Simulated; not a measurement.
# Am2Br2O2, BLYP: a self-consistent calculation at fixed positions

Program: an electronic-structure code (development build), plane waves with its own PAW datasets. The cell matches entry 1530991 of the Crystallography Open Database, at 1.000 times its volume per atom.

## Input

Lengths are in Å, energies in eV and positions fractional. Keys for the starting density, mixing and convergence are left out.

```yaml
crystal:
  lattice:
    - [3.982163, 0.0, 0.0]
    - [0.0, 3.982163, 0.0]
    - [0.0, 0.0, 7.644313]
  atoms:
    - { symbol: Am, position: [0.0, 0.5, 0.1789] }
    - { symbol: Am, position: [0.5, 0.0, 0.8211] }
    - { symbol: Br, position: [0.0, 0.5, 0.6183] }
    - { symbol: Br, position: [0.5, 0.0, 0.3817] }
    - { symbol: O, position: [0.0, 0.0, 0.0] }
    - { symbol: O, position: [0.5, 0.5, 0.0] }
kpoints:
  mp_grid: { grid: [5, 5, 3], shift: [0.5, 0.5, 0.0] }
magnetization:
  spin_polarized: false
scf:
  occupations: { method: fermi_dirac }
  lower_state_search: "off"
hamiltonian:
  pseudopotentials: { kind: paw }
  xc: blyp
basis:
  ecutwfc: 420
```

## Result

- Free energy: -38029.1198 eV per cell, -6338.1866 eV per atom (its zero depends on the PAW datasets)
- Energy extrapolated to zero smearing: -38028.5323 eV per cell
- Valence electrons: 60
- k-points at the start of the run: 12
- Spin: not polarised

Electrons near each atom are the smooth valence density's integral over a sphere (radii in Å: Am 1.40, Br 1.40, O 0.95). The spheres may overlap, only waves up to 11 Å⁻¹ are summed, and the values aren't ionic charges.

| Atom | Electrons |
|---|---|
| Am 1 | 14.27 |
| Am 2 | 14.27 |
| Br 3 | 6.15 |
| Br 4 | 6.15 |
| O 5 | 5.65 |
| O 6 | 5.65 |

Long-wave Fourier components of the smooth valence density, as the integral over the cell of the density times exp(-iG·r), in electrons:

| h k l | d, Å | Re | Im |
|---|---|---|---|
| 0 0 1 | 7.644 | 15.5 | 0.00 |
| 0 0 2 | 3.822 | -2.59 | 0.00 |
| 0 1 1 | 3.532 | 0.00 | 13.1 |
| 0 1 -1 | 3.532 | 0.00 | -13.1 |
| 1 0 1 | 3.532 | 0.00 | -13.1 |
| 1 0 -1 | 3.532 | 0.00 | 13.1 |
| 1 1 0 | 2.816 | -12.4 | 0.00 |
| 1 -1 0 | 2.816 | -12.4 | 0.00 |
| 0 1 2 | 2.757 | 0.00 | 17.0 |
| 0 1 -2 | 2.757 | 0.00 | -17.0 |
| 1 0 2 | 2.757 | 0.00 | -17.0 |
| 1 0 -2 | 2.757 | 0.00 | 17.0 |
| 1 1 1 | 2.642 | 5.15 | 0.00 |
| 1 1 -1 | 2.642 | 5.15 | 0.00 |

This state isn't known to be the ground state.
